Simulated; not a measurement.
# BeSc3InLaB6, r2SCAN: a self-consistent calculation at fixed positions

Program: an electronic-structure code (development build), plane waves with its own PAW datasets. The cell is a stack of two films. It was generated, and needn't be a real material.

## Input

Lengths are in Å, energies in eV and positions fractional. Keys for the starting density, mixing and convergence are left out.

```yaml
crystal:
  lattice:
    - [4.460427, 0.012326, 0.003326]
    - [0.012326, 4.417157, 0.009615]
    - [0.006912, 0.019984, 9.202566]
  atoms:
    - { symbol: Be, position: [0.404425, 0.348865, 0.141825] }
    - { symbol: Sc, position: [0.904245, 0.357373, 0.141035] }
    - { symbol: Sc, position: [0.405778, 0.848046, 0.141201] }
    - { symbol: Sc, position: [0.404689, 0.346071, 0.423947] }
    - { symbol: In, position: [0.910434, 0.855185, 0.418823] }
    - { symbol: La, position: [0.789108, 0.883287, 0.836407] }
    - { symbol: B, position: [0.28862, 0.084011, 0.634076] }
    - { symbol: B, position: [0.292305, 0.385517, 0.919255] }
    - { symbol: B, position: [0.29323, 0.689316, 0.631828] }
    - { symbol: B, position: [0.290874, 0.383455, 0.754969] }
    - { symbol: B, position: [0.980386, 0.382843, 0.627898] }
    - { symbol: B, position: [0.590012, 0.382849, 0.628977] }
kpoints:
  mp_grid: { grid: [4, 4, 2], shift: [0.5, 0.0, 0.0] }
magnetization:
  spin_polarized: false
scf:
  occupations: { method: fermi_dirac }
  lower_state_search: "off"
hamiltonian:
  pseudopotentials: { kind: paw }
  xc: r2scan
basis:
  ecutwfc: 500
```

## Result

- Free energy: -19329.0490 eV per cell, -1610.7541 eV per atom (its zero depends on the PAW datasets)
- Energy extrapolated to zero smearing: -19328.9105 eV per cell
- Valence electrons: 77
- k-points at the start of the run: 16
- Spin: not polarised

Electrons near each atom are the smooth valence density's integral over a sphere (radii in Å: Be 1.31, Sc 1.40, In 1.40, La 1.40, B 1.15). The spheres may overlap, only waves up to 11 Å⁻¹ are summed, and the values aren't ionic charges.

| Atom | Electrons |
|---|---|
| Be 1 | 2.58 |
| Sc 2 | 9.69 |
| Sc 3 | 9.71 |
| Sc 4 | 9.84 |
| In 5 | 11.44 |
| La 6 | 8.14 |
| B 7 | 3.22 |
| B 8 | 2.88 |
| B 9 | 3.11 |
| B 10 | 3.70 |
| B 11 | 3.01 |
| B 12 | 3.31 |

Long-wave Fourier components of the smooth valence density, as its integral over the cell times exp(-iG·r), in electrons:

| h k l | d, Å | Re | Im |
|---|---|---|---|
| 0 0 1 | 9.203 | -5.63 | -7.37 |
| 0 0 2 | 4.601 | 1.60 | -3.05 |
| 1 0 0 | 4.460 | 0.04 | -0.62 |
| 0 1 0 | 4.417 | -0.25 | -0.24 |
| 1 0 1 | 4.016 | -1.14 | 1.92 |
| 1 0 -1 | 4.011 | -0.69 | 2.28 |
| 0 1 1 | 3.989 | 0.59 | 1.18 |
| 0 1 -1 | 3.975 | 0.51 | 0.79 |
| 1 0 2 | 3.205 | -4.95 | 2.31 |
| 1 0 -2 | 3.200 | 5.53 | -4.05 |
| 0 1 2 | 3.193 | -4.88 | 4.55 |
| 0 1 -2 | 3.180 | 3.91 | -5.74 |
| 1 1 0 | 3.147 | -2.17 | 6.89 |
| 1 -1 0 | 3.130 | 6.44 | 1.74 |

This state isn't known to be the ground state.
